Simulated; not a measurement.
# Ga2SiRh3Dy3, a composed functional: a self-consistent calculation at fixed positions

Program: an electronic-structure code (development build), plane waves with its own PAW datasets. The cell is a known structure type with other elements put in, then strained and with its atoms displaced. It was generated, and needn't be a real material.

## Input

Lengths are in Å, energies in eV and positions fractional. Keys for the starting density, mixing and convergence are left out.

```yaml
crystal:
  lattice:
    - [7.091249, -0.113752, -0.003184]
    - [-3.644137, 6.265178, -0.000188]
    - [-0.001944, -0.001255, 4.32766]
  atoms:
    - { symbol: Ga, position: [0.330683, 0.646687, 0.046152] }
    - { symbol: Ga, position: [0.637723, 0.339566, 0.001463] }
    - { symbol: Si, position: [0.021156, 0.00802, 0.52844] }
    - { symbol: Rh, position: [0.283548, 0.021384, 0.952107] }
    - { symbol: Rh, position: [0.714669, 0.701302, 0.035176] }
    - { symbol: Rh, position: [0.999662, 0.246991, 0.984261] }
    - { symbol: Dy, position: [0.553081, 0.97366, 0.540676] }
    - { symbol: Dy, position: [0.458721, 0.467555, 0.51653] }
    - { symbol: Dy, position: [0.989864, 0.551763, 0.538848] }
kpoints:
  mp_grid: { grid: [3, 3, 4], shift: [0.5, 0.0, 0.0] }
magnetization:
  spin_polarized: false
scf:
  occupations: { method: fermi_dirac }
  lower_state_search: "off"
hamiltonian:
  pseudopotentials: { kind: paw }
  xc: { exchange: { slater: 0.29, b88: 0.71 }, correlation: pbesol }
basis:
  ecutwfc: 420
```

## Result

- Free energy: -58934.7372 eV per cell, -6548.3041 eV per atom (its zero depends on the PAW datasets)
- Energy extrapolated to zero smearing: -58933.5593 eV per cell
- Valence electrons: 141
- k-points at the start of the run: 19
- Spin: not polarised

Electrons near each atom are the smooth valence density's integral over a sphere (radii in Å: Ga 1.40, Si 1.40, Rh 1.40, Dy 1.40). The spheres may overlap, only waves up to 11 Å⁻¹ are summed, and the values aren't ionic charges.

| Atom | Electrons |
|---|---|
| Ga 1 | 12.24 |
| Ga 2 | 12.38 |
| Si 3 | 3.00 |
| Rh 4 | 16.15 |
| Rh 5 | 16.23 |
| Rh 6 | 16.02 |
| Dy 7 | 17.90 |
| Dy 8 | 18.02 |
| Dy 9 | 17.89 |

Long-wave Fourier components of the smooth valence density, as its integral over the cell times exp(-iG·r), in electrons:

| h k l | d, Å | Re | Im |
|---|---|---|---|
| 1 -1 0 | 6.242 | -5.16 | 0.80 |
| 0 1 0 | 6.206 | -16.2 | 1.48 |
| 1 0 0 | 6.073 | -17.8 | 0.59 |
| 0 0 1 | 4.328 | 12.8 | 8.97 |
| 1 -2 0 | 3.624 | -9.92 | -2.85 |
| 1 -1 -1 | 3.557 | 9.15 | 3.07 |
| 1 -1 1 | 3.556 | 17.6 | -9.57 |
| 0 1 -1 | 3.551 | 3.66 | -12.2 |
| 0 1 1 | 3.549 | 13.8 | -1.56 |
| 2 -1 0 | 3.544 | -9.29 | 9.40 |
| 1 0 -1 | 3.526 | 4.45 | -3.38 |
| 1 1 0 | 3.525 | -8.11 | -14.9 |
| 1 0 1 | 3.522 | 9.93 | -0.65 |
| 2 -2 0 | 3.121 | 5.36 | -1.96 |

This state isn't known to be the ground state.
